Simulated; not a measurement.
# F6CuSn, PBEsol with spin-orbit coupling: a self-consistent calculation at fixed positions

Program: an electronic-structure code (development build), plane waves with its own PAW datasets. The cell is strained, with displaced atoms. It was generated, and needn't be a real material.

## Input

Lengths are in Å, energies in eV and positions fractional. Keys for the starting density, mixing and convergence are left out.

```yaml
crystal:
  lattice:
    - [2.573835, 4.461433, -0.03951]
    - [-2.576233, 4.462818, 0.022886]
    - [-2.631465, 1.479445, 4.570482]
  atoms:
    - { symbol: F, position: [0.424591, 0.55843, 0.254495] }
    - { symbol: F, position: [0.01563, 0.17755, 0.241973] }
    - { symbol: F, position: [0.786855, 0.792987, 0.227063] }
    - { symbol: F, position: [0.585726, 0.43413, 0.753741] }
    - { symbol: F, position: [0.971671, 0.84266, 0.731383] }
    - { symbol: F, position: [0.206324, 0.217767, 0.76203] }
    - { symbol: Cu, position: [0.505538, 0.016339, 0.476957], spin: 1, spin_axis: [-0.48042, 0.2701, 0.83441] }
    - { symbol: Sn, position: [0.006418, 0.987034, 0.003181] }
kpoints:
  mp_grid: { grid: [4, 5, 4], shift: [0.5, 0.5, 0.0] }
magnetization:
  noncollinear: true
  spin_orbit: true
scf:
  occupations: { method: fermi_dirac }
hamiltonian:
  pseudopotentials: { kind: paw_fr }
  xc: pbesol
basis:
  ecutwfc: 420
```

## Result

- Free energy: -17341.4858 eV per cell, -2167.6857 eV per atom (its zero depends on the PAW datasets)
- Energy extrapolated to zero smearing: -17341.4157 eV per cell
- Valence electrons: 75
- k-points at the start of the run: 80
- Spin: spinor wavefunctions
- Total spin moment of the cell: about (0.1, 0.5, 0.8) μB

Electrons near each atom are the smooth valence density's integral over a sphere (radii in Å: F 0.96, Cu 1.40, Sn 1.40). The spheres may overlap, only waves up to 11 Å⁻¹ are summed, and the values aren't ionic charges. The spin moments are the program's own, under a smooth weight round each atom that overlaps its neighbours', so an atom can show some of a neighbour's spin and they needn't add up to the total.

| Atom | Electrons | Spin moment (x, y, z), μB |
|---|---|---|
| F 1 | 6.70 | 0.01, 0.02, 0.04 |
| F 2 | 6.67 | 0.01, 0.03, 0.05 |
| F 3 | 6.69 | 0.01, 0.03, 0.04 |
| F 4 | 6.69 | 0.01, 0.03, 0.05 |
| F 5 | 6.67 | 0.01, 0.03, 0.06 |
| F 6 | 6.66 | 0.01, 0.03, 0.05 |
| Cu 7 | 17.64 | 0.08, 0.33, 0.55 |
| Sn 8 | 13.08 | 0.00, 0.01, 0.01 |

Long-wave Fourier components of the smooth valence density, as its integral over the cell times exp(-iG·r), in electrons:

| h k l | d, Å | Re | Im |
|---|---|---|---|
| 0 0 1 | 4.541 | -4.89 | -2.51 |
| 0 1 1 | 4.264 | 0.07 | -0.32 |
| 1 1 0 | 4.245 | 0.08 | 2.51 |
| 1 0 0 | 4.209 | -1.51 | 1.08 |
| 1 0 -1 | 3.771 | 20.5 | -2.90 |
| 1 1 1 | 3.726 | 19.3 | -0.33 |
| 0 1 0 | 3.699 | 22.2 | -1.60 |
| 0 1 2 | 2.733 | 25.8 | 2.12 |
| 1 1 -1 | 2.712 | 22.9 | -4.14 |
| 1 0 1 | 2.677 | 24.2 | 1.70 |
| 1 2 1 | 2.576 | 7.40 | -0.46 |
| 2 1 0 | 2.575 | 7.83 | -2.00 |
| 1 -1 -1 | 2.575 | 5.79 | -1.64 |
| 1 0 -2 | 2.349 | -10.9 | 5.58 |

This state isn't known to be the ground state.
